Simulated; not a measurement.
# NdGe2Ni2, PBE: a self-consistent calculation at fixed positions

Program: an electronic-structure code (development build), plane waves with its own PAW datasets. The cell is a known structure type with other elements put in, then strained and with its atoms displaced. It was generated, and needn't be a real material.

## Input

Lengths are in Å, energies in eV and positions fractional. Keys for the starting density, mixing and convergence are left out.

```yaml
crystal:
  lattice:
    - [-0.077478, 3.969918, 0.023118]
    - [4.227376, -0.077478, -0.03505]
    - [2.11701, 1.918478, -4.712041]
  atoms:
    - { symbol: Nd, position: [0.033852, 0.964358, 0.983809] }
    - { symbol: Ge, position: [0.378425, 0.37018, 0.273505] }
    - { symbol: Ge, position: [0.616289, 0.603073, 0.788433] }
    - { symbol: Ni, position: [0.713991, 0.246921, 0.498472] }
    - { symbol: Ni, position: [0.224008, 0.708301, 0.548414] }
kpoints:
  mp_grid: { grid: [5, 5, 4], shift: [0.5, 0.5, 0.0] }
magnetization:
  spin_polarized: false
scf:
  occupations: { method: fermi_dirac }
  lower_state_search: "off"
hamiltonian:
  pseudopotentials: { kind: paw }
  xc: pbe
basis:
  ecutwfc: 420
```

## Result

- Free energy: -27601.1374 eV per cell, -5520.2275 eV per atom (its zero depends on the PAW datasets)
- Energy extrapolated to zero smearing: -27600.8448 eV per cell
- Valence electrons: 78
- k-points at the start of the run: 51
- Spin: not polarised

Electrons near each atom are the smooth valence density's integral over a sphere (radii in Å: Nd 1.40, Ge 1.40, Ni 1.38). The spheres may overlap, only waves up to 11 Å⁻¹ are summed, and the values aren't ionic charges.

| Atom | Electrons |
|---|---|
| Nd 1 | 11.62 |
| Ge 2 | 13.63 |
| Ge 3 | 13.52 |
| Ni 4 | 18.04 |
| Ni 5 | 17.90 |

Long-wave Fourier components of the smooth valence density, as its integral over the cell times exp(-iG·r), in electrons:

| h k l | d, Å | Re | Im |
|---|---|---|---|
| 0 0 1 | 4.705 | -20.1 | 5.44 |
| 0 1 1 | 3.879 | -8.33 | 4.50 |
| 0 1 0 | 3.830 | -11.6 | 0.03 |
| 1 0 0 | 3.671 | -8.70 | -2.18 |
| 1 0 1 | 3.641 | -1.39 | 2.07 |
| 1 -1 0 | 2.948 | -1.82 | -5.47 |
| 1 1 1 | 2.839 | -1.40 | -6.07 |
| 0 1 2 | 2.539 | 20.7 | -2.17 |
| 1 -1 -1 | 2.521 | 29.1 | 2.49 |
| 0 1 -1 | 2.498 | 21.9 | 5.54 |
| 1 -1 1 | 2.476 | 28.8 | -4.01 |
| 1 0 -1 | 2.474 | 12.5 | -0.25 |
| 1 0 2 | 2.447 | 7.08 | -3.36 |
| 1 1 2 | 2.434 | 28.2 | 1.99 |

This state isn't known to be the ground state.
